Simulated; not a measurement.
# Ir4Nd2Rh4, LDA: a self-consistent calculation at fixed positions

Program: an electronic-structure code (development build), plane waves with its own PAW datasets. The cell is a known structure type with other elements put in, at an estimated volume. It was generated, and needn't be a real material.

## Input

Lengths are in Å, energies in eV and positions fractional. Keys for the starting density, mixing and convergence are left out.

```yaml
crystal:
  lattice:
    - [0.0, 4.05554709, 0.0]
    - [8.11109417, 0.0, 0.0]
    - [2.02777354, 2.02777354, -4.83433718]
  atoms:
    - { symbol: Ir, position: [0.372, 0.186, 0.256], spin: 1.0 }
    - { symbol: Ir, position: [0.372, 0.686, 0.256], spin: 1.0 }
    - { symbol: Ir, position: [0.628, 0.314, 0.744], spin: 1.0 }
    - { symbol: Ir, position: [0.628, 0.814, 0.744], spin: 1.0 }
    - { symbol: Nd, position: [0.0, 0.0, 0.0], spin: 3.0 }
    - { symbol: Nd, position: [0.0, 0.5, 0.0], spin: 3.0 }
    - { symbol: Rh, position: [0.25, 0.375, 0.5], spin: 1.0 }
    - { symbol: Rh, position: [0.25, 0.875, 0.5], spin: 1.0 }
    - { symbol: Rh, position: [0.75, 0.125, 0.5], spin: 1.0 }
    - { symbol: Rh, position: [0.75, 0.625, 0.5], spin: 1.0 }
kpoints:
  mp_grid: { grid: [5, 3, 4], shift: [0.5, 0.5, 0.5] }
magnetization:
  spin_polarized: true
  magnetic_field: -391.81
scf:
  occupations: { method: fermi_dirac }
hamiltonian:
  pseudopotentials: { kind: paw }
  xc: lda
basis:
  ecutwfc: 420
```

## Result

- Free energy: -86053.7953 eV per cell, -8605.3795 eV per atom (its zero depends on the PAW datasets)
- Energy extrapolated to zero smearing: -86053.3238 eV per cell
- Valence electrons: 164
- k-points at the start of the run: 30
- Spin: collinear
- Total spin moment of the cell: about -6.2 μB

Electrons near each atom are the smooth valence density's integral over a sphere (radii in Å: Ir 1.40, Nd 1.40, Rh 1.40). The spheres may overlap, only waves up to 11 Å⁻¹ are summed, and the values aren't ionic charges. The spin moments are the program's own, from other spheres that don't overlap.

| Atom | Electrons | Spin moment, μB |
|---|---|---|
| Ir 1 | 16.69 | 0.05 |
| Ir 2 | 16.69 | 0.05 |
| Ir 3 | 16.69 | 0.05 |
| Ir 4 | 16.69 | 0.05 |
| Nd 5 | 11.68 | -3.10 |
| Nd 6 | 11.68 | -3.10 |
| Rh 7 | 17.11 | 0.05 |
| Rh 8 | 17.11 | 0.05 |
| Rh 9 | 17.11 | 0.05 |
| Rh 10 | 17.11 | 0.05 |

Long-wave Fourier components of the smooth valence density, as its integral over the cell times exp(-iG·r), in electrons:

| h k l | d, Å | Re | Im |
|---|---|---|---|
| 0 0 1 | 4.834 | -37.9 | 0.00 |
| 1 0 1 | 3.740 | -16.3 | 0.00 |
| 1 0 0 | 3.740 | -16.3 | 0.00 |
| 0 2 0 | 3.740 | -16.3 | 0.00 |
| 0 2 1 | 3.740 | -16.3 | 0.00 |
| 1 2 1 | 2.868 | 9.15 | 0.00 |
| 1 -2 0 | 2.868 | 9.15 | 0.00 |
| 1 0 2 | 2.523 | 34.6 | 0.00 |
| 1 0 -1 | 2.523 | 34.6 | 0.00 |
| 0 2 -1 | 2.523 | 34.6 | 0.00 |
| 0 2 2 | 2.523 | 34.6 | 0.00 |
| 1 2 0 | 2.466 | 43.8 | 0.00 |
| 1 -2 1 | 2.466 | 43.8 | 0.00 |
| 1 2 2 | 2.466 | 43.8 | 0.00 |

This state isn't known to be the ground state. An open f shell has many self-consistent states, and a run often ends in a higher one.
